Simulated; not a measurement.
# In4Tb8, PBE: a self-consistent calculation at fixed positions

Program: an electronic-structure code (development build), plane waves with its own PAW datasets. The cell is a crystal's, with a point defect. It was generated, and needn't be a real material.

## Input

Lengths are in Å, energies in eV and positions fractional. Keys for the starting density, mixing and convergence are left out.

```yaml
crystal:
  lattice:
    - [5.167386, 0.035964, -6.785362]
    - [-2.639658, 4.540303, -0.069585]
    - [5.318884, -0.077743, 6.90638]
  atoms:
    - { symbol: In, position: [0.047168, 0.692096, 0.304839] }
    - { symbol: In, position: [0.551042, 0.638462, 0.789197] }
    - { symbol: In, position: [0.456595, 0.311218, 0.214325] }
    - { symbol: Tb, position: [0.950206, 0.336703, 0.702079] }
    - { symbol: Tb, position: [0.28182, 0.650981, 0.033402] }
    - { symbol: Tb, position: [0.79021, 0.682, 0.544289] }
    - { symbol: Tb, position: [0.206863, 0.322439, 0.449894] }
    - { symbol: Tb, position: [0.704455, 0.32987, 0.968568] }
    - { symbol: Tb, position: [0.986322, 0.994203, 0.996247] }
    - { symbol: Tb, position: [0.494763, 0.9907, 0.502913] }
    - { symbol: Tb, position: [0.260302, 0.998785, 0.749286] }
    - { symbol: In, position: [0.723145, 0.976957, 0.24081] }
kpoints:
  mp_grid: { grid: [3, 4, 3], shift: [0.5, 0.0, 0.5] }
magnetization:
  spin_polarized: false
scf:
  occupations: { method: fermi_dirac }
  lower_state_search: "off"
hamiltonian:
  pseudopotentials: { kind: paw }
  xc: pbe
basis:
  ecutwfc: 420
```

## Result

- Free energy: -101904.4362 eV per cell, -8492.0363 eV per atom (its zero depends on the PAW datasets)
- Energy extrapolated to zero smearing: -101901.4044 eV per cell
- Valence electrons: 204
- k-points at the start of the run: 19
- Spin: not polarised

Electrons near each atom are the smooth valence density's integral over a sphere (radii in Å: In 1.40, Tb 1.40). The spheres may overlap, only waves up to 11 Å⁻¹ are summed, and the values aren't ionic charges.

| Atom | Electrons |
|---|---|
| In 1 | 11.59 |
| In 2 | 11.60 |
| In 3 | 11.58 |
| Tb 4 | 17.08 |
| Tb 5 | 16.96 |
| Tb 6 | 17.00 |
| Tb 7 | 16.96 |
| Tb 8 | 16.94 |
| Tb 9 | 16.90 |
| Tb 10 | 16.92 |
| Tb 11 | 16.92 |
| In 12 | 11.43 |

Long-wave Fourier components of the smooth valence density, as its integral over the cell times exp(-iG·r), in electrons:

| h k l | d, Å | Re | Im |
|---|---|---|---|
| 0 0 1 | 7.584 | -2.23 | 10.8 |
| 1 0 0 | 7.508 | 2.68 | -2.56 |
| 1 0 -1 | 6.844 | 6.38 | -3.73 |
| 0 1 -1 | 4.945 | -4.90 | -0.86 |
| 1 -1 0 | 4.860 | -1.97 | -3.87 |
| 1 -1 1 | 4.552 | 1.83 | -3.35 |
| 0 1 0 | 4.529 | 4.44 | -2.75 |
| 1 0 1 | 4.522 | 0.89 | 6.75 |
| 1 0 -2 | 4.092 | -6.69 | 5.05 |
| 2 0 -1 | 4.056 | 5.09 | -0.71 |
| 0 1 -2 | 3.840 | -5.78 | 4.36 |
| 1 1 -1 | 3.807 | 16.3 | 4.30 |
| 0 0 2 | 3.792 | 17.6 | -2.03 |
| 2 0 0 | 3.754 | -8.91 | 1.62 |

This state isn't known to be the ground state.
